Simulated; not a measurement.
# Ni2F6, PBE +U: a self-consistent calculation at fixed positions

Program: an electronic-structure code (development build), plane waves with its own PAW datasets. The cell is a known structure type with other elements put in, at an estimated volume. It was generated, and needn't be a real material.

## Input

Lengths are in Å, energies in eV and positions fractional. Keys for the starting density, mixing and convergence are left out.

```yaml
crystal:
  lattice:
    - [0.0, 3.74300001, 3.74300001]
    - [3.74300001, 0.0, 3.74300001]
    - [3.74300001, 3.74300001, 0.0]
  atoms:
    - { symbol: Ni, position: [0.0, 0.0, 0.0], spin: 3.0 }
    - { symbol: Ni, position: [0.5, 0.5, 0.5], spin: 3.0 }
    - { symbol: F, position: [0.75, 0.25, 0.25] }
    - { symbol: F, position: [0.25, 0.75, 0.75] }
    - { symbol: F, position: [0.25, 0.75, 0.25] }
    - { symbol: F, position: [0.75, 0.25, 0.75] }
    - { symbol: F, position: [0.25, 0.25, 0.75] }
    - { symbol: F, position: [0.75, 0.75, 0.25] }
kpoints:
  mp_grid: { grid: [4, 4, 4], shift: [0.0, 0.0, 0.0] }
magnetization:
  spin_polarized: true
scf:
  occupations: { method: fermi_dirac, width: 0.0721 }
hamiltonian:
  pseudopotentials: { kind: paw }
  xc: pbe
  hubbard:
    projectors: all-electron-ortho-atomic
    sites: [{ species: Ni, l: d, u_eff: 4.86 }]
basis:
  ecutwfc: 420
```

## Result

- Free energy: -16521.4633 eV per cell, -2065.1829 eV per atom (its zero depends on the PAW datasets)
- Energy extrapolated to zero smearing: -16521.4413 eV per cell
- Valence electrons: 78
- k-points at the start of the run: 8
- Spin: collinear
- Total spin moment of the cell: about 2.0 μB

Electrons near each atom are the smooth valence density's integral over a sphere (radii in Å: Ni 1.38, F 0.96). The spheres may overlap, only waves up to 11 Å⁻¹ are summed, and the values aren't ionic charges. The spin moments are the program's own, from other spheres that don't overlap.

| Atom | Electrons | Spin moment, μB |
|---|---|---|
| Ni 1 | 18.47 | 1.23 |
| Ni 2 | 18.47 | 1.23 |
| F 3 | 6.70 | -0.10 |
| F 4 | 6.70 | -0.10 |
| F 5 | 6.70 | -0.10 |
| F 6 | 6.70 | -0.10 |
| F 7 | 6.70 | -0.10 |
| F 8 | 6.70 | -0.10 |

Long-wave Fourier components of the smooth valence density, as the integral over the cell of the density times exp(-iG·r), in electrons:

| h k l | d, Å | Re | Im |
|---|---|---|---|
| 0 1 1 | 3.743 | 40.7 | 0.00 |
| 1 0 1 | 3.743 | 40.7 | 0.00 |
| 1 1 0 | 3.743 | 40.7 | 0.00 |
| 0 1 -1 | 2.647 | 14.8 | 0.00 |
| 1 0 -1 | 2.647 | 14.8 | 0.00 |
| 1 1 2 | 2.647 | 14.8 | 0.00 |
| 1 2 1 | 2.647 | 14.8 | 0.00 |
| 1 -1 0 | 2.647 | 14.8 | 0.00 |
| 2 1 1 | 2.647 | 14.8 | 0.00 |
| 0 0 2 | 2.161 | -3.62 | 0.00 |
| 0 2 0 | 2.161 | -3.62 | 0.00 |
| 2 0 0 | 2.161 | -3.62 | 0.00 |
| 2 2 2 | 2.161 | -3.62 | 0.00 |
| 0 2 2 | 1.871 | 41.7 | 0.00 |

This state isn't known to be the ground state.
